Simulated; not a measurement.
# Hf2Sn4, a composed functional: a self-consistent calculation at fixed positions

Program: an electronic-structure code (development build), plane waves with its own PAW datasets. The cell is a known structure type with other elements put in, then strained and with its atoms displaced. It was generated, and needn't be a real material.

## Input

Lengths are in Å, energies in eV and positions fractional. Keys for the starting density, mixing and convergence are left out.

```yaml
crystal:
  lattice:
    - [4.177592, -0.014488, -0.002253]
    - [2.117283, -8.198952, 0.02575]
    - [0.002232, 0.013541, -4.145905]
  atoms:
    - { symbol: Hf, position: [0.127106, 0.774665, 0.764132] }
    - { symbol: Hf, position: [0.87459, 0.196754, 0.226815] }
    - { symbol: Sn, position: [0.752075, 0.513003, 0.704823] }
    - { symbol: Sn, position: [0.305575, 0.534717, 0.243599] }
    - { symbol: Sn, position: [0.433351, 0.114402, 0.79942] }
    - { symbol: Sn, position: [0.603918, 0.880104, 0.172721] }
kpoints:
  mp_grid: { grid: [5, 3, 4], shift: [0.0, 0.0, 0.5] }
magnetization:
  spin_polarized: false
scf:
  occupations: { method: fermi_dirac }
  lower_state_search: "off"
hamiltonian:
  pseudopotentials: { kind: paw }
  xc: { exchange: b88, correlation: lda }
basis:
  ecutwfc: 420
```

## Result

- Free energy: -56083.6807 eV per cell, -9347.2801 eV per atom (its zero depends on the PAW datasets)
- Energy extrapolated to zero smearing: -56083.6341 eV per cell
- Valence electrons: 108
- k-points at the start of the run: 30
- Spin: not polarised

Electrons near each atom are the smooth valence density's integral over a sphere (radii in Å: Hf 1.40, Sn 1.40). The spheres may overlap, only waves up to 11 Å⁻¹ are summed, and the values aren't ionic charges.

| Atom | Electrons |
|---|---|
| Hf 1 | 24.07 |
| Hf 2 | 23.87 |
| Sn 3 | 12.47 |
| Sn 4 | 12.51 |
| Sn 5 | 12.58 |
| Sn 6 | 12.61 |

Long-wave Fourier components of the smooth valence density, as its integral over the cell times exp(-iG·r), in electrons:

| h k l | d, Å | Re | Im |
|---|---|---|---|
| 0 1 0 | 8.191 | 5.43 | 5.22 |
| 0 0 1 | 4.146 | 10.4 | 0.51 |
| 0 2 0 | 4.096 | -14.4 | -12.4 |
| 1 1 0 | 4.055 | 19.8 | 3.50 |
| 1 0 0 | 4.041 | 7.95 | 2.46 |
| 0 1 -1 | 3.709 | 33.4 | 2.58 |
| 0 1 1 | 3.689 | -15.4 | -2.46 |
| 1 2 0 | 3.329 | -25.7 | 1.53 |
| 1 -1 0 | 3.307 | -22.6 | 2.45 |
| 0 2 -1 | 2.923 | -1.77 | 2.55 |
| 0 2 1 | 2.904 | -7.77 | -1.64 |
| 1 1 -1 | 2.900 | 3.48 | 9.23 |
| 1 1 1 | 2.898 | -7.76 | -3.87 |
| 1 0 1 | 2.898 | 13.8 | 0.91 |

This state isn't known to be the ground state.
